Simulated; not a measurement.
# Si2Os2Ho, a composed functional: a self-consistent calculation at fixed positions

Program: an electronic-structure code (development build), plane waves with its own PAW datasets. The cell is strained, with displaced atoms. It was generated, and needn't be a real material.

## Input

Lengths are in Å, energies in eV and positions fractional. Keys for the starting density, mixing and convergence are left out.

```yaml
crystal:
  lattice:
    - [-0.039149, 4.084961, -0.014388]
    - [4.047405, -0.039149, -0.013071]
    - [2.019444, 2.039766, -4.720371]
  atoms:
    - { symbol: Si, position: [0.377742, 0.374016, 0.225112] }
    - { symbol: Si, position: [0.614997, 0.624169, 0.788584] }
    - { symbol: Os, position: [0.771266, 0.214098, 0.479289] }
    - { symbol: Os, position: [0.275572, 0.776, 0.46905] }
    - { symbol: Ho, position: [0.982164, 0.994349, 0.033336] }
kpoints:
  mp_grid: { grid: [5, 5, 4], shift: [0.5, 0.0, 0.5] }
magnetization:
  spin_polarized: false
scf:
  occupations: { method: fermi_dirac }
  lower_state_search: standard
hamiltonian:
  pseudopotentials: { kind: paw }
  xc: { exchange: r2scan, correlation: pbesol }
basis:
  ecutwfc: 500
```

## Result

- Free energy: -35444.3378 eV per cell, -7088.8676 eV per atom (its zero depends on the PAW datasets)
- Energy extrapolated to zero smearing: -35444.1497 eV per cell
- Valence electrons: 61
- k-points at the start of the run: 50
- Spin: not polarised

Electrons near each atom are the smooth valence density's integral over a sphere (radii in Å: Si 1.40, Os 1.40, Ho 1.40). The spheres may overlap, only waves up to 11 Å⁻¹ are summed, and the values aren't ionic charges.

| Atom | Electrons |
|---|---|
| Si 1 | 4.76 |
| Si 2 | 4.20 |
| Os 3 | 15.29 |
| Os 4 | 15.25 |
| Ho 5 | 19.06 |

Long-wave Fourier components of the smooth valence density, as its integral over the cell times exp(-iG·r), in electrons:

| h k l | d, Å | Re | Im |
|---|---|---|---|
| 0 0 1 | 4.707 | -7.23 | -7.75 |
| 1 0 1 | 3.757 | 12.0 | -1.45 |
| 1 0 0 | 3.737 | 12.4 | 1.71 |
| 0 1 1 | 3.727 | 8.65 | -3.28 |
| 0 1 0 | 3.709 | 17.1 | 0.65 |
| 1 -1 0 | 2.903 | -1.86 | 4.21 |
| 1 1 1 | 2.847 | -2.10 | -1.64 |
| 1 0 2 | 2.497 | 12.4 | -3.40 |
| 0 1 2 | 2.488 | 13.0 | -3.71 |
| 1 0 -1 | 2.480 | 12.2 | 3.49 |
| 0 1 -1 | 2.472 | 8.58 | 3.28 |
| 1 -1 1 | 2.471 | 25.8 | -1.79 |
| 1 -1 -1 | 2.470 | 24.9 | -1.50 |
| 1 1 2 | 2.447 | 25.3 | -0.18 |

This state isn't known to be the ground state.
